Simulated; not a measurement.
# CH4, BLYP: a self-consistent calculation at fixed positions

Program: an electronic-structure code (development build), plane waves with its own PAW datasets. The system is an isolated atom, molecule or cluster in a periodic box.

## Input

Lengths are in Å, energies in eV and positions fractional. Keys for the starting density, mixing and convergence are left out.

```yaml
crystal:
  lattice:
    - [11.09463, 0.0, 0.0]
    - [0.0, 10.827378, 0.0]
    - [0.0, 0.0, 11.103548]
  atoms:
    - { symbol: C, position: [0.491662409, 0.511598242, 0.499887051] }
    - { symbol: H, position: [0.426904818, 0.562557894, 0.540943589] }
    - { symbol: H, position: [0.519823484, 0.437442106, 0.573438061] }
    - { symbol: H, position: [0.462907092, 0.453600716, 0.426561939] }
    - { symbol: H, position: [0.573095182, 0.561235391, 0.481524822] }
kpoints:
  mp_grid: { grid: [1, 1, 1], shift: [0.0, 0.0, 0.0] }
magnetization:
  spin_polarized: false
scf:
  occupations: { method: gaussian, width: 0.147 }
  lower_state_search: "off"
hamiltonian:
  pseudopotentials: { kind: paw }
  xc: blyp
basis:
  ecutwfc: 420
```

## Result

- Free energy: -316.4399 eV per cell, -63.2880 eV per atom (its zero depends on the PAW datasets)
- Energy extrapolated to zero smearing: -316.4399 eV per cell
- Valence electrons: 8
- k-points at the start of the run: 1
- Spin: not polarised

Electrons near each atom are the smooth valence density's integral over a sphere (radii in Å: C 1.06, H 0.66). The spheres may overlap, only waves up to 11 Å⁻¹ are summed, and the values aren't ionic charges.

| Atom | Electrons |
|---|---|
| C 1 | 4.61 |
| H 2 | 0.97 |
| H 3 | 0.77 |
| H 4 | 0.89 |
| H 5 | 0.90 |

Long-wave Fourier components of the smooth valence density, as its integral over the cell times exp(-iG·r), in electrons:

| h k l | d, Å | Re | Im |
|---|---|---|---|
| 0 0 1 | 11.104 | -7.48 | 0.13 |
| 1 0 0 | 11.095 | -7.48 | -0.30 |
| 0 1 0 | 10.827 | -7.44 | 0.36 |
| 1 0 1 | 7.848 | 7.00 | 0.15 |
| 1 0 -1 | 7.848 | 7.00 | 0.40 |
| 0 1 1 | 7.752 | 6.97 | -0.50 |
| 0 1 -1 | 7.752 | 6.96 | -0.29 |
| 1 1 0 | 7.749 | 6.98 | -0.01 |
| 1 -1 0 | 7.749 | 6.97 | 0.59 |
| 1 1 1 | 6.354 | -6.54 | 0.25 |
| 1 1 -1 | 6.354 | -6.53 | -0.12 |
| 1 -1 1 | 6.354 | -6.51 | -0.59 |
| 1 -1 -1 | 6.354 | -6.54 | -0.60 |
| 0 0 2 | 5.552 | 6.13 | -0.22 |

This state isn't known to be the ground state.
